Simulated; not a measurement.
# Te4Ag2Sb2, r2SCAN: a self-consistent calculation at fixed positions

Program: an electronic-structure code (development build), plane waves with its own PAW datasets. The cell is a slab in vacuum. It was generated, and needn't be a real material.

## Input

Lengths are in Å, energies in eV and positions fractional. Keys for the starting density, mixing and convergence are left out.

```yaml
crystal:
  lattice:
    - [4.388079, 0.0, 0.0]
    - [-1.803063, -7.253586, 0.0]
    - [0.0, 0.0, 16.215013]
  atoms:
    - { symbol: Te, position: [0.823026, 0.815537, 0.206721] }
    - { symbol: Te, position: [0.310984, 0.870526, 0.430444] }
    - { symbol: Te, position: [0.574668, 0.273342, 0.087609] }
    - { symbol: Te, position: [0.063067, 0.346672, 0.308257] }
    - { symbol: Ag, position: [0.203484, 0.547259, 0.148491] }
    - { symbol: Ag, position: [0.711233, 0.622273, 0.371638] }
    - { symbol: Sb, position: [0.948698, 0.001262, 0.035065] }
    - { symbol: Sb, position: [0.452079, 0.086643, 0.259343] }
kpoints:
  mp_grid: { grid: [4, 3, 1], shift: [0.5, 0.5, 0.0] }
magnetization:
  spin_polarized: false
scf:
  occupations: { method: gaussian, width: 0.0109 }
  lower_state_search: "off"
hamiltonian:
  pseudopotentials: { kind: paw }
  xc: r2scan
basis:
  ecutwfc: 500
```

## Result

- Free energy: -56183.8785 eV per cell, -7022.9848 eV per atom (its zero depends on the PAW datasets)
- Energy extrapolated to zero smearing: -56183.8784 eV per cell
- Valence electrons: 132
- k-points at the start of the run: 6
- Spin: not polarised

Electrons near each atom are the smooth valence density's integral over a sphere (radii in Å: Te 1.40, Ag 1.40, Sb 1.40). The spheres may overlap, only waves up to 11 Å⁻¹ are summed, and the values aren't ionic charges.

| Atom | Electrons |
|---|---|
| Te 1 | 14.02 |
| Te 2 | 13.96 |
| Te 3 | 13.99 |
| Te 4 | 14.03 |
| Ag 5 | 17.87 |
| Ag 6 | 17.87 |
| Sb 7 | 12.83 |
| Sb 8 | 12.90 |

Long-wave Fourier components of the smooth valence density, as its integral over the cell times exp(-iG·r), in electrons:

| h k l | d, Å | Re | Im |
|---|---|---|---|
| 0 0 1 | 16.215 | 9.26 | -90.8 |
| 0 0 2 | 8.107 | -14.5 | -3.05 |
| 0 1 0 | 7.254 | 0.77 | 7.92 |
| 0 1 1 | 6.621 | 9.30 | -11.3 |
| 0 1 -1 | 6.621 | -0.02 | -25.8 |
| 0 1 2 | 5.406 | 0.19 | 2.43 |
| 0 1 -2 | 5.406 | 23.6 | 2.12 |
| 0 0 3 | 5.405 | 6.31 | -22.8 |
| 0 1 3 | 4.334 | 12.3 | -6.80 |
| 0 1 -3 | 4.334 | -3.45 | -24.0 |
| 1 0 0 | 4.258 | 1.87 | 0.79 |
| 1 -1 0 | 4.133 | 2.09 | -4.53 |
| 1 0 1 | 4.119 | 8.82 | 3.15 |
| 1 0 -1 | 4.119 | 7.86 | 4.29 |

This state isn't known to be the ground state.
